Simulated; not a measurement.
# F2Ba2O2Pd, r2SCAN +U with spin-orbit coupling: a self-consistent calculation at fixed positions

Program: an electronic-structure code (development build), plane waves with its own PAW datasets. The cell is strained, with displaced atoms. It was generated, and needn't be a real material.

## Input

Lengths are in Å, energies in eV and positions fractional. Keys for the starting density, mixing and convergence are left out.

```yaml
crystal:
  lattice:
    - [0.012159, 4.2575, 0.00673]
    - [4.242322, 0.012159, 0.007673]
    - [2.114224, 2.123412, -7.108457]
  atoms:
    - { symbol: F, position: [0.739012, 0.267309, 0.487962] }
    - { symbol: F, position: [0.273457, 0.753455, 0.504136] }
    - { symbol: Ba, position: [0.368407, 0.401756, 0.271813] }
    - { symbol: Ba, position: [0.628874, 0.613855, 0.743994] }
    - { symbol: O, position: [0.523695, 0.979656, 0.013354] }
    - { symbol: O, position: [0.04465, 0.503816, 0.988892] }
    - { symbol: Pd, position: [0.049514, 0.995754, 0.002068], spin: 1, spin_axis: [0.00286, 0.99999, 0.00158] }
kpoints:
  mp_grid: { grid: [5, 5, 3], shift: [0.5, 0.5, 0.5] }
magnetization:
  noncollinear: true
  spin_orbit: true
scf:
  occupations: { method: fermi_dirac }
hamiltonian:
  pseudopotentials: { kind: paw_fr }
  xc: r2scan
  hubbard:
    projectors: all-electron-ortho-atomic
    sites: [{ species: Pd, l: d, u: 3.89, j: 0.93 }]
basis:
  ecutwfc: 500
```

## Result

- Free energy: -21643.9868 eV per cell, -3091.9981 eV per atom (its zero depends on the PAW datasets)
- Energy extrapolated to zero smearing: -21643.9622 eV per cell
- Valence electrons: 64
- k-points at the start of the run: 75
- Spin: spinor wavefunctions
- Total spin moment of the cell: about (0.0, 0.2, 0.0) μB

Electrons near each atom are the smooth valence density's integral over a sphere (radii in Å: F 0.96, Ba 1.40, O 0.95, Pd 1.40). The spheres may overlap, only waves up to 11 Å⁻¹ are summed, and the values aren't ionic charges. The spin moments are the program's own, under a smooth weight round each atom that overlaps its neighbours', so an atom can show some of a neighbour's spin and they needn't add up to the total.

| Atom | Electrons | Spin moment (x, y, z), μB |
|---|---|---|
| F 1 | 6.73 | 0.00, 0.00, 0.00 |
| F 2 | 6.73 | 0.00, 0.00, 0.00 |
| Ba 3 | 7.38 | 0.00, 0.00, 0.00 |
| Ba 4 | 7.37 | 0.00, 0.00, 0.00 |
| O 5 | 5.62 | 0.00, 0.00, 0.00 |
| O 6 | 5.61 | 0.00, 0.00, 0.00 |
| Pd 7 | 17.27 | 0.00, 0.19, 0.00 |

Eigenvalues of the Hubbard occupation matrices (spin and orbital together):

- Pd 7 4d: 0.43 0.63 0.96 0.96 0.98 0.98 0.99 0.99 0.99 0.99

Long-wave Fourier components of the smooth valence density, as the integral over the cell of the density times exp(-iG·r), in electrons:

| h k l | d, Å | Re | Im |
|---|---|---|---|
| 0 0 1 | 7.116 | 13.0 | -0.58 |
| 1 0 0 | 4.082 | 4.41 | -4.98 |
| 1 0 1 | 4.075 | 8.06 | -4.05 |
| 0 1 0 | 4.069 | 4.91 | 1.63 |
| 0 1 1 | 4.061 | 7.96 | 0.75 |
| 0 0 2 | 3.558 | 25.9 | 1.01 |
| 1 0 -1 | 3.174 | 17.9 | -4.56 |
| 0 1 -1 | 3.168 | 18.2 | 1.81 |
| 1 0 2 | 3.163 | 15.2 | -3.73 |
| 0 1 2 | 3.156 | 19.3 | -1.70 |
| 1 1 1 | 3.014 | -2.02 | -1.64 |
| 1 -1 0 | 2.997 | -1.98 | -1.38 |
| 1 1 0 | 2.780 | 13.2 | -2.83 |
| 1 1 2 | 2.770 | 11.0 | -2.21 |

This state isn't known to be the ground state.
